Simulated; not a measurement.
# Pd3LuB, PBE: a self-consistent calculation at fixed positions

Program: an electronic-structure code (development build), plane waves with its own PAW datasets. The cell matches entry 1511229 of the Crystallography Open Database, at 0.979 times its volume per atom.

## Input

Lengths are in Å, energies in eV and positions fractional. Keys for the starting density, mixing and convergence are left out.

```yaml
crystal:
  lattice:
    - [4.060669, 0.0, 0.0]
    - [0.0, 4.060669, 0.0]
    - [0.0, 0.0, 4.060669]
  atoms:
    - { symbol: Pd, position: [0.0, 0.5, 0.5] }
    - { symbol: Pd, position: [0.5, 0.0, 0.5] }
    - { symbol: Pd, position: [0.5, 0.5, 0.0] }
    - { symbol: Lu, position: [0.0, 0.0, 0.0] }
    - { symbol: B, position: [0.5, 0.5, 0.5] }
kpoints:
  mp_grid: { grid: [5, 5, 5], shift: [0.5, 0.5, 0.5] }
magnetization:
  spin_polarized: false
scf:
  occupations: { method: fermi_dirac }
  lower_state_search: "off"
hamiltonian:
  pseudopotentials: { kind: paw }
  xc: pbe
basis:
  ecutwfc: 420
```

## Result

- Free energy: -35808.9509 eV per cell, -7161.7902 eV per atom (its zero depends on the PAW datasets)
- Energy extrapolated to zero smearing: -35808.9025 eV per cell
- Valence electrons: 82
- k-points at the start of the run: 10
- Spin: not polarised

Electrons near each atom are the smooth valence density's integral over a sphere (radii in Å: Pd 1.40, Lu 1.40, B 1.15). The spheres may overlap, only waves up to 11 Å⁻¹ are summed, and the values aren't ionic charges.

| Atom | Electrons |
|---|---|
| Pd 1 | 17.82 |
| Pd 2 | 17.82 |
| Pd 3 | 17.82 |
| Lu 4 | 23.06 |
| B 5 | 3.69 |

Long-wave Fourier components of the smooth valence density, as its integral over the cell times exp(-iG·r), in electrons:

| h k l | d, Å | Re | Im |
|---|---|---|---|
| 0 0 1 | 4.061 | 3.89 | 0.00 |
| 0 1 0 | 4.061 | 3.89 | 0.00 |
| 1 0 0 | 4.061 | 3.89 | 0.00 |
| 0 1 1 | 2.871 | 6.74 | 0.00 |
| 0 1 -1 | 2.871 | 6.74 | 0.00 |
| 1 0 1 | 2.871 | 6.74 | 0.00 |
| 1 0 -1 | 2.871 | 6.74 | 0.00 |
| 1 1 0 | 2.871 | 6.74 | 0.00 |
| 1 -1 0 | 2.871 | 6.74 | 0.00 |
| 1 1 1 | 2.344 | 41.0 | 0.00 |
| 1 1 -1 | 2.344 | 41.0 | 0.00 |
| 1 -1 1 | 2.344 | 41.0 | 0.00 |
| 1 -1 -1 | 2.344 | 41.0 | 0.00 |
| 0 0 2 | 2.030 | 35.9 | 0.00 |

This state isn't known to be the ground state.
